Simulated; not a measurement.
# P4Cr, PBE: a self-consistent calculation at fixed positions

Program: an electronic-structure code (development build), plane waves with its own PAW datasets. The cell is a crystal's, with a point defect. It was generated, and needn't be a real material.

## Input

Lengths are in Å, energies in eV and positions fractional. Keys for the starting density, mixing and convergence are left out.

```yaml
crystal:
  lattice:
    - [0.055869, 3.041735, 0.019521]
    - [4.073655, -1.445249, 0.032655]
    - [-0.649669, 1.469793, -6.24893]
  atoms:
    - { symbol: P, position: [0.596891, 0.79559, 0.602952] }
    - { symbol: P, position: [0.397108, 0.209552, 0.398234] }
    - { symbol: P, position: [0.117994, 0.252718, 0.971773] }
    - { symbol: P, position: [0.860328, 0.73939, 0.028239] }
    - { symbol: Cr, position: [0.825683, 0.369811, 0.6931] }
kpoints:
  mp_grid: { grid: [6, 5, 3], shift: [0.5, 0.5, 0.5] }
magnetization:
  spin_polarized: false
scf:
  occupations: { method: fermi_dirac }
  lower_state_search: "off"
hamiltonian:
  pseudopotentials: { kind: paw }
  xc: pbe
basis:
  ecutwfc: 420
```

## Result

- Free energy: -6399.5351 eV per cell, -1279.9070 eV per atom (its zero depends on the PAW datasets)
- Energy extrapolated to zero smearing: -6399.4805 eV per cell
- Valence electrons: 34
- k-points at the start of the run: 45
- Spin: not polarised

Electrons near each atom are the smooth valence density's integral over a sphere (radii in Å: P 1.39, Cr 1.40). The spheres may overlap, only waves up to 11 Å⁻¹ are summed, and the values aren't ionic charges.

| Atom | Electrons |
|---|---|
| P 1 | 4.55 |
| P 2 | 4.35 |
| P 3 | 4.77 |
| P 4 | 4.59 |
| Cr 5 | 13.99 |

Long-wave Fourier components of the smooth valence density, as the integral over the cell of the density times exp(-iG·r), in electrons:

| h k l | d, Å | Re | Im |
|---|---|---|---|
| 0 0 1 | 6.251 | -2.96 | 11.8 |
| 0 1 0 | 4.071 | -6.34 | -8.08 |
| 0 1 -1 | 3.611 | -3.98 | 9.31 |
| 0 1 1 | 3.242 | 6.52 | -3.69 |
| 0 0 2 | 3.126 | -2.84 | -6.35 |
| 1 0 0 | 2.841 | 3.83 | 8.14 |
| 1 0 1 | 2.776 | -5.73 | 1.22 |
| 1 -1 1 | 2.764 | 4.51 | -7.11 |
| 1 -1 0 | 2.730 | -5.63 | -2.29 |
| 0 1 -2 | 2.633 | 5.45 | 0.80 |
| 1 0 -1 | 2.431 | 8.29 | -5.80 |
| 1 -1 2 | 2.365 | 6.58 | 6.56 |
| 0 1 2 | 2.349 | 2.42 | 7.58 |
| 1 0 2 | 2.313 | 3.72 | -7.26 |

This state isn't known to be the ground state. Spin polarisation was switched off, and a magnetic state may lie much lower.
